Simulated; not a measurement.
# Au2Sc2P4, PBE: a self-consistent calculation at fixed positions

Program: an electronic-structure code (development build), plane waves with its own PAW datasets. The cell is a known structure type with other elements put in, then strained and with its atoms displaced. It was generated, and needn't be a real material.

## Input

Lengths are in Å, energies in eV and positions fractional. Keys for the starting density, mixing and convergence are left out.

```yaml
crystal:
  lattice:
    - [1.759126, 3.03958, -0.010008]
    - [-1.832299, 3.081827, 0.074161]
    - [-0.320863, 0.141195, 13.796956]
  atoms:
    - { symbol: Au, position: [0.268159, 0.391471, 0.243007] }
    - { symbol: Au, position: [0.717947, 0.596789, 0.745508] }
    - { symbol: Sc, position: [0.951572, 0.028791, 7.2e-05] }
    - { symbol: Sc, position: [0.959157, 0.033954, 0.484157] }
    - { symbol: P, position: [0.328561, 0.336137, 0.063152] }
    - { symbol: P, position: [0.698555, 0.59746, 0.583028] }
    - { symbol: P, position: [0.317878, 0.304961, 0.413919] }
    - { symbol: P, position: [0.822625, 0.612658, 0.922832] }
kpoints:
  mp_grid: { grid: [6, 6, 2], shift: [0.0, 0.5, 0.5] }
magnetization:
  spin_polarized: false
scf:
  occupations: { method: fermi_dirac }
  lower_state_search: "off"
hamiltonian:
  pseudopotentials: { kind: paw }
  xc: pbe
basis:
  ecutwfc: 420
```

## Result

- Free energy: -33587.8404 eV per cell, -4198.4801 eV per atom (its zero depends on the PAW datasets)
- Energy extrapolated to zero smearing: -33587.7641 eV per cell
- Valence electrons: 80
- k-points at the start of the run: 36
- Spin: not polarised

Electrons near each atom are the smooth valence density's integral over a sphere (radii in Å: Au 1.40, Sc 1.40, P 1.39). The spheres may overlap, only waves up to 11 Å⁻¹ are summed, and the values aren't ionic charges.

| Atom | Electrons |
|---|---|
| Au 1 | 17.75 |
| Au 2 | 17.85 |
| Sc 3 | 11.09 |
| Sc 4 | 10.60 |
| P 5 | 5.12 |
| P 6 | 4.78 |
| P 7 | 5.09 |
| P 8 | 5.09 |

Long-wave Fourier components of the smooth valence density, as its integral over the cell times exp(-iG·r), in electrons:

| h k l | d, Å | Re | Im |
|---|---|---|---|
| 0 0 1 | 13.784 | 0.73 | -0.76 |
| 0 0 2 | 6.892 | -5.82 | -0.03 |
| 0 0 3 | 4.595 | 1.50 | -2.43 |
| 0 0 4 | 3.446 | 36.6 | 6.35 |
| 0 1 0 | 3.127 | -10.9 | -4.57 |
| 0 1 1 | 3.083 | -17.4 | -1.94 |
| 1 0 0 | 3.064 | 7.39 | 3.63 |
| 1 1 0 | 3.060 | -2.62 | 0.60 |
| 0 1 -1 | 3.016 | 16.4 | 1.70 |
| 1 0 -1 | 3.010 | 27.0 | 0.20 |
| 1 1 1 | 3.000 | 22.1 | 3.55 |
| 1 1 -1 | 2.974 | -23.5 | 1.40 |
| 1 0 1 | 2.973 | -24.6 | -1.32 |
| 0 1 2 | 2.903 | 28.2 | 0.26 |

This state isn't known to be the ground state.
